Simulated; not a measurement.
# Li2ZnSiS4, PBE: a self-consistent calculation at fixed positions

Program: an electronic-structure code (development build), plane waves with its own PAW datasets. The cell is a known structure type with other elements put in, then strained and with its atoms displaced. It was generated, and needn't be a real material.

## Input

Lengths are in Å, energies in eV and positions fractional. Keys for the starting density, mixing and convergence are left out.

```yaml
crystal:
  lattice:
    - [-3.157159, 3.158653, 3.76918]
    - [3.131372, -3.117987, 3.713654]
    - [3.153837, 3.114664, -3.735201]
  atoms:
    - { symbol: Li, position: [0.753887, 0.275263, 0.512409] }
    - { symbol: Li, position: [0.227313, 0.742366, 0.47851] }
    - { symbol: Zn, position: [0.507084, 0.5046, 0.015336] }
    - { symbol: Si, position: [0.01967, 0.984536, 0.99545] }
    - { symbol: S, position: [0.359277, 0.361397, 0.4257] }
    - { symbol: S, position: [0.662637, 0.033557, 0.021387] }
    - { symbol: S, position: [0.968008, 0.985193, 0.621482] }
    - { symbol: S, position: [0.032312, 0.648523, 0.996959] }
kpoints:
  mp_grid: { grid: [4, 4, 4], shift: [0.0, 0.0, 0.0] }
magnetization:
  spin_polarized: false
scf:
  occupations: { method: fermi_dirac }
  lower_state_search: "off"
hamiltonian:
  pseudopotentials: { kind: paw }
  xc: pbe
basis:
  ecutwfc: 420
```

## Result

- Free energy: -7977.8632 eV per cell, -997.2329 eV per atom (its zero depends on the PAW datasets)
- Energy extrapolated to zero smearing: -7977.8565 eV per cell
- Valence electrons: 46
- k-points at the start of the run: 36
- Spin: not polarised

Electrons near each atom are the smooth valence density's integral over a sphere (radii in Å: Li 1.40, Zn 1.40, Si 1.40, S 1.32). The spheres may overlap, only waves up to 11 Å⁻¹ are summed, and the values aren't ionic charges.

| Atom | Electrons |
|---|---|
| Li 1 | 3.13 |
| Li 2 | 2.94 |
| Zn 3 | 10.61 |
| Si 4 | 4.31 |
| S 5 | 5.38 |
| S 6 | 5.35 |
| S 7 | 5.46 |
| S 8 | 5.60 |

Long-wave Fourier components of the smooth valence density, as its integral over the cell times exp(-iG·r), in electrons:

| h k l | d, Å | Re | Im |
|---|---|---|---|
| 1 0 0 | 4.833 | -3.84 | 0.55 |
| 1 0 -1 | 4.829 | -4.60 | -0.25 |
| 0 1 0 | 4.796 | -4.99 | 0.18 |
| 0 1 -1 | 4.782 | -4.73 | 1.16 |
| 1 -1 0 | 4.442 | 9.73 | -0.39 |
| 0 0 1 | 4.438 | 8.94 | -0.47 |
| 1 1 -1 | 3.741 | 0.84 | 0.17 |
| 1 -1 -1 | 3.143 | 4.53 | -0.29 |
| 1 -1 1 | 3.136 | 4.77 | 0.14 |
| 2 0 -1 | 2.879 | 12.5 | -7.85 |
| 1 1 0 | 2.864 | 12.7 | 7.10 |
| 1 1 -2 | 2.856 | 11.3 | 9.12 |
| 0 2 -1 | 2.844 | 12.0 | -7.35 |
| 2 -1 -1 | 2.641 | -8.51 | -4.65 |

This state isn't known to be the ground state.
